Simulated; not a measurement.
# LaB6, a composed functional: a self-consistent calculation at fixed positions

Program: an electronic-structure code (development build), plane waves with its own PAW datasets. The cell is a known structure type with other elements put in, at an estimated volume, with no exact symmetry. It was generated, and needn't be a real material.

## Input

Lengths are in Å, energies in eV and positions fractional. Keys for the starting density, mixing and convergence are left out.

```yaml
crystal:
  lattice:
    - [4.16975244, 0.01621918, -0.02788818]
    - [0.01621918, 4.1697895, -0.02143356]
    - [-0.02788818, -0.02143356, 4.13806342]
  atoms:
    - { symbol: La, position: [0.006675, 0.995887, 0.998735] }
    - { symbol: B, position: [0.202831, 0.502895, 0.496219] }
    - { symbol: B, position: [0.498401, 0.203653, 0.503473] }
    - { symbol: B, position: [0.808206, 0.488407, 0.498438] }
    - { symbol: B, position: [0.504866, 0.810575, 0.495088] }
    - { symbol: B, position: [0.500888, 0.50293, 0.20109] }
    - { symbol: B, position: [0.49463, 0.495973, 0.793957] }
kpoints:
  mp_grid: { grid: [3, 3, 3], shift: [0, 0, 0] }
magnetization:
  spin_polarized: false
scf:
  occupations: { method: fermi_dirac, width: 0.0112 }
hamiltonian:
  pseudopotentials: { kind: paw }
  xc:
    exchange: pbe
    correlation: pbe
    exx: { coeff: 0.284, omega: 0.133 }
basis:
  ecutwfc: 420
```

## Result

The hybrid ran on the mesh above. Its free energy and density were then corrected to a 4×4×4 mesh, by adding the change that a PBE run showed between the two meshes.

- Free energy: -7195.5087 eV per cell, -1027.9298 eV per atom (its zero depends on the PAW datasets)
- Valence electrons: 29
- k-points at the start of the run: 14
- Spin: not polarised

Electrons near each atom are the smooth valence density's integral over a sphere (radii in Å: La 1.40, B 1.15). The spheres may overlap, only waves up to 11 Å⁻¹ are summed, and the values aren't ionic charges.

| Atom | Electrons |
|---|---|
| La 1 | 8.12 |
| B 2 | 3.62 |
| B 3 | 3.66 |
| B 4 | 3.51 |
| B 5 | 3.49 |
| B 6 | 3.56 |
| B 7 | 3.59 |

Long-wave Fourier components of the smooth valence density, as its integral over the cell times exp(-iG·r), in electrons:

| h k l | d, Å | Re | Im |
|---|---|---|---|
| 0 1 0 | 4.170 | -0.69 | -0.03 |
| 1 0 0 | 4.169 | -0.71 | -0.33 |
| 0 0 1 | 4.138 | -0.85 | -0.02 |
| 1 1 0 | 2.960 | 4.82 | 0.08 |
| 1 0 -1 | 2.957 | 4.82 | -0.17 |
| 0 1 -1 | 2.952 | 4.69 | 0.18 |
| 1 -1 0 | 2.937 | 4.60 | -0.20 |
| 0 1 1 | 2.922 | 4.87 | 0.29 |
| 1 0 1 | 2.917 | 4.78 | -0.15 |
| 1 1 -1 | 2.426 | 4.51 | -0.15 |
| 1 -1 -1 | 2.397 | 4.25 | -0.22 |
| 1 -1 1 | 2.393 | 4.37 | -0.13 |
| 1 1 1 | 2.388 | 4.07 | -0.06 |
| 0 2 0 | 2.085 | 3.15 | 0.26 |

This state isn't known to be the ground state.
